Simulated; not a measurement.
# ReO6Ba2Er, r2SCAN: a self-consistent calculation at fixed positions

Program: an electronic-structure code (development build), plane waves with its own PAW datasets. The cell is a known structure type with other elements put in, at an estimated volume. It was generated, and needn't be a real material.

## Input

Lengths are in Å, energies in eV and positions fractional. Keys for the starting density, mixing and convergence are left out.

```yaml
crystal:
  lattice:
    - [0.0, 4.14375748, 4.14375748]
    - [4.14375748, 0.0, 4.14375748]
    - [4.14375748, 4.14375748, 0.0]
  atoms:
    - { symbol: Re, position: [0.0, 0.0, 0.0], spin: 2.0 }
    - { symbol: O, position: [0.767, 0.233, 0.233], spin: 0.0 }
    - { symbol: O, position: [0.233, 0.767, 0.233], spin: 0.0 }
    - { symbol: O, position: [0.233, 0.767, 0.767], spin: 0.0 }
    - { symbol: O, position: [0.767, 0.233, 0.767], spin: 0.0 }
    - { symbol: O, position: [0.233, 0.233, 0.767], spin: 0.0 }
    - { symbol: O, position: [0.767, 0.767, 0.233], spin: 0.0 }
    - { symbol: Ba, position: [0.25, 0.25, 0.25], spin: 0.0 }
    - { symbol: Ba, position: [0.75, 0.75, 0.75], spin: 0.0 }
    - { symbol: Er, position: [0.5, 0.5, 0.5], spin: -3.0 }
kpoints:
  mp_grid: { grid: [4, 4, 4], shift: [0.0, 0.0, 0.0] }
magnetization:
  spin_polarized: true
scf:
  occupations: { method: fermi_dirac }
hamiltonian:
  pseudopotentials: { kind: paw }
  xc: r2scan
basis:
  ecutwfc: 500
```

## Result

- Free energy: -38334.3633 eV per cell, -3833.4363 eV per atom (its zero depends on the PAW datasets)
- Energy extrapolated to zero smearing: -38334.3114 eV per cell
- Valence electrons: 93
- k-points at the start of the run: 36 (the crystal's symmetry wasn't imposed)
- Spin: collinear
- Total spin moment of the cell: about -1.0 μB

Electrons near each atom are the smooth valence density's integral over a sphere (radii in Å: Re 1.40, O 0.95, Ba 1.40, Er 1.40). The spheres may overlap, only waves up to 11 Å⁻¹ are summed, and the values aren't ionic charges. The spin moments are the program's own, from other spheres that don't overlap.

| Atom | Electrons | Spin moment, μB |
|---|---|---|
| Re 1 | 14.65 | 0.85 |
| O 2 | 5.79 | 0.04 |
| O 3 | 5.79 | 0.04 |
| O 4 | 5.79 | 0.04 |
| O 5 | 5.79 | 0.04 |
| O 6 | 5.79 | 0.04 |
| O 7 | 5.79 | 0.04 |
| Ba 8 | 7.37 | 0.01 |
| Ba 9 | 7.37 | 0.01 |
| Er 10 | 20.17 | -2.90 |

Long-wave Fourier components of the smooth valence density, as its integral over the cell times exp(-iG·r), in electrons:

| h k l | d, Å | Re | Im |
|---|---|---|---|
| 0 0 1 | 4.785 | -3.22 | 0.00 |
| 0 1 0 | 4.785 | -3.23 | 0.00 |
| 1 0 0 | 4.785 | -3.22 | 0.00 |
| 1 1 1 | 4.785 | -3.22 | 0.00 |
| 0 1 1 | 4.144 | 27.5 | 0.00 |
| 1 0 1 | 4.144 | 27.5 | 0.00 |
| 1 1 0 | 4.144 | 27.5 | 0.00 |
| 0 1 -1 | 2.930 | 20.0 | 0.00 |
| 1 0 -1 | 2.930 | 20.0 | 0.00 |
| 1 1 2 | 2.930 | 20.0 | 0.00 |
| 1 2 1 | 2.930 | 20.0 | 0.00 |
| 1 -1 0 | 2.930 | 20.0 | 0.00 |
| 2 1 1 | 2.930 | 20.0 | 0.00 |
| 1 2 2 | 2.499 | -6.92 | 0.00 |

This state isn't known to be the ground state. An open f shell has many self-consistent states, and a run often ends in a higher one.
